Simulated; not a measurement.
# Cs2Cl6Nb2, a composed functional: a self-consistent calculation at fixed positions

Program: an electronic-structure code (development build), plane waves with its own PAW datasets. The cell is a known structure type with other elements put in, at an estimated volume. It was generated, and needn't be a real material.

## Input

Lengths are in Å, energies in eV and positions fractional. Keys for the starting density, mixing and convergence are left out.

```yaml
crystal:
  lattice:
    - [7.272958, 0.0, 0.0]
    - [-3.636479, 6.298571, 0.0]
    - [0.0, 0.0, 6.173401]
  atoms:
    - { symbol: Cs, position: [0.3333, 0.6667, 0.75] }
    - { symbol: Cs, position: [0.6666, 0.3333, 0.25] }
    - { symbol: Cl, position: [0.164, 0.328, 0.25] }
    - { symbol: Cl, position: [0.836, 0.164, 0.75] }
    - { symbol: Cl, position: [0.672, 0.836, 0.25] }
    - { symbol: Cl, position: [0.836, 0.672, 0.75] }
    - { symbol: Cl, position: [0.164, 0.836, 0.25] }
    - { symbol: Cl, position: [0.328, 0.164, 0.75] }
    - { symbol: Nb, position: [0.0, 0.0, 0.0] }
    - { symbol: Nb, position: [0.0, 0.0, 0.5] }
kpoints:
  mp_grid: { grid: [3, 3, 3], shift: [0.0, 0.0, 0.0] }
magnetization:
  spin_polarized: false
scf:
  occupations: { method: tetrahedron }
  lower_state_search: "off"
hamiltonian:
  pseudopotentials: { kind: paw }
  xc: { exchange: r2scan, correlation: pbe }
basis:
  ecutwfc: 500
```

## Result

- Free energy: -27014.1072 eV per cell, -2701.4107 eV per atom (its zero depends on the PAW datasets)
- Valence electrons: 86
- k-points at the start of the run: 8
- Spin: not polarised

Electrons near each atom are the smooth valence density's integral over a sphere (radii in Å: Cs 1.40, Cl 1.28, Nb 1.40). The spheres may overlap, only waves up to 11 Å⁻¹ are summed, and the values aren't ionic charges.

| Atom | Electrons |
|---|---|
| Cs 1 | 6.69 |
| Cs 2 | 6.69 |
| Cl 3 | 6.31 |
| Cl 4 | 6.31 |
| Cl 5 | 6.31 |
| Cl 6 | 6.31 |
| Cl 7 | 6.31 |
| Cl 8 | 6.31 |
| Nb 9 | 11.23 |
| Nb 10 | 11.23 |

Long-wave Fourier components of the smooth valence density, as its integral over the cell times exp(-iG·r), in electrons:

| h k l | d, Å | Re | Im |
|---|---|---|---|
| 0 1 0 | 6.299 | 21.8 | 0.00 |
| 1 0 0 | 6.299 | 21.8 | 0.00 |
| 1 -1 0 | 6.299 | 21.8 | 0.00 |
| 0 1 1 | 4.409 | -0.36 | 0.00 |
| 0 1 -1 | 4.409 | 0.36 | 0.00 |
| 1 0 1 | 4.409 | 0.36 | 0.00 |
| 1 0 -1 | 4.409 | -0.36 | 0.00 |
| 1 -1 1 | 4.409 | -0.36 | 0.00 |
| 1 -1 -1 | 4.409 | 0.36 | 0.00 |
| 1 1 0 | 3.636 | 15.6 | 0.00 |
| 1 -2 0 | 3.636 | 15.6 | 0.00 |
| 2 -1 0 | 3.636 | 15.6 | 0.01 |
| 0 2 0 | 3.149 | -0.20 | 0.00 |
| 2 0 0 | 3.149 | -0.20 | 0.00 |

This state isn't known to be the ground state.
